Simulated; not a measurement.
# Mo2Tl4, PBEsol with spin-orbit coupling: a self-consistent calculation at fixed positions

Program: an electronic-structure code (development build), plane waves with its own PAW datasets. The cell is a known structure type with other elements put in, then strained and with its atoms displaced. It was generated, and needn't be a real material.

## Input

Lengths are in Å, energies in eV and positions fractional. Keys for the starting density, mixing and convergence are left out.

```yaml
crystal:
  lattice:
    - [-3.124619, 3.183402, 2.69093]
    - [3.141725, -3.138895, 2.658897]
    - [3.101775, 3.116051, -2.6389]
  atoms:
    - { symbol: Mo, position: [0.232491, 0.228163, 0.96376], spin: 2, spin_axis: [0.60489, 0.60768, -0.51462] }
    - { symbol: Mo, position: [0.722334, 0.729226, 0.983774], spin: 2, spin_axis: [0.60489, 0.60768, -0.51462] }
    - { symbol: Tl, position: [0.677708, 0.165595, 0.806421] }
    - { symbol: Tl, position: [0.168983, 0.355443, 0.52446] }
    - { symbol: Tl, position: [0.356036, 0.858592, 0.17251] }
    - { symbol: Tl, position: [0.850563, 0.636917, 0.499908] }
kpoints:
  mp_grid: { grid: [5, 5, 4], shift: [0.0, 0.5, 0.0] }
magnetization:
  noncollinear: true
  spin_orbit: true
scf:
  occupations: { method: fermi_dirac, width: 0.0734 }
hamiltonian:
  pseudopotentials: { kind: paw_fr }
  xc: pbesol
basis:
  ecutwfc: 420
```

## Result

- Free energy: -55113.8797 eV per cell, -9185.6466 eV per atom (its zero depends on the PAW datasets)
- Energy extrapolated to zero smearing: -55113.8482 eV per cell
- Valence electrons: 80
- k-points at the start of the run: 100
- Spin: spinor wavefunctions, with every site's spin moment under 0.01 μB

Electrons near each atom are the smooth valence density's integral over a sphere (radii in Å: Mo 1.40, Tl 1.40). The spheres may overlap, only waves up to 11 Å⁻¹ are summed, and the values aren't ionic charges.

| Atom | Electrons |
|---|---|
| Mo 1 | 13.12 |
| Mo 2 | 13.10 |
| Tl 3 | 11.75 |
| Tl 4 | 11.82 |
| Tl 5 | 11.72 |
| Tl 6 | 11.72 |

Long-wave Fourier components of the smooth valence density, as its integral over the cell times exp(-iG·r), in electrons:

| h k l | d, Å | Re | Im |
|---|---|---|---|
| 1 -1 0 | 4.450 | 7.97 | 0.24 |
| 0 0 1 | 4.418 | 9.59 | 5.40 |
| 1 0 0 | 4.111 | -0.46 | 0.32 |
| 0 1 0 | 4.075 | -1.12 | -1.04 |
| 1 0 -1 | 4.049 | -2.88 | -1.82 |
| 0 1 -1 | 4.044 | -0.17 | 2.36 |
| 1 -1 1 | 3.149 | 4.04 | 3.51 |
| 1 -1 -1 | 3.122 | 7.25 | -2.01 |
| 1 1 -1 | 2.675 | 10.3 | -4.01 |
| 2 -1 0 | 2.507 | 15.0 | -2.43 |
| 1 0 1 | 2.501 | -15.7 | 1.26 |
| 0 1 1 | 2.486 | 19.0 | -0.28 |
| 2 -1 -1 | 2.486 | -18.2 | 2.02 |
| 1 -2 0 | 2.483 | -16.2 | 0.74 |

This state isn't known to be the ground state.
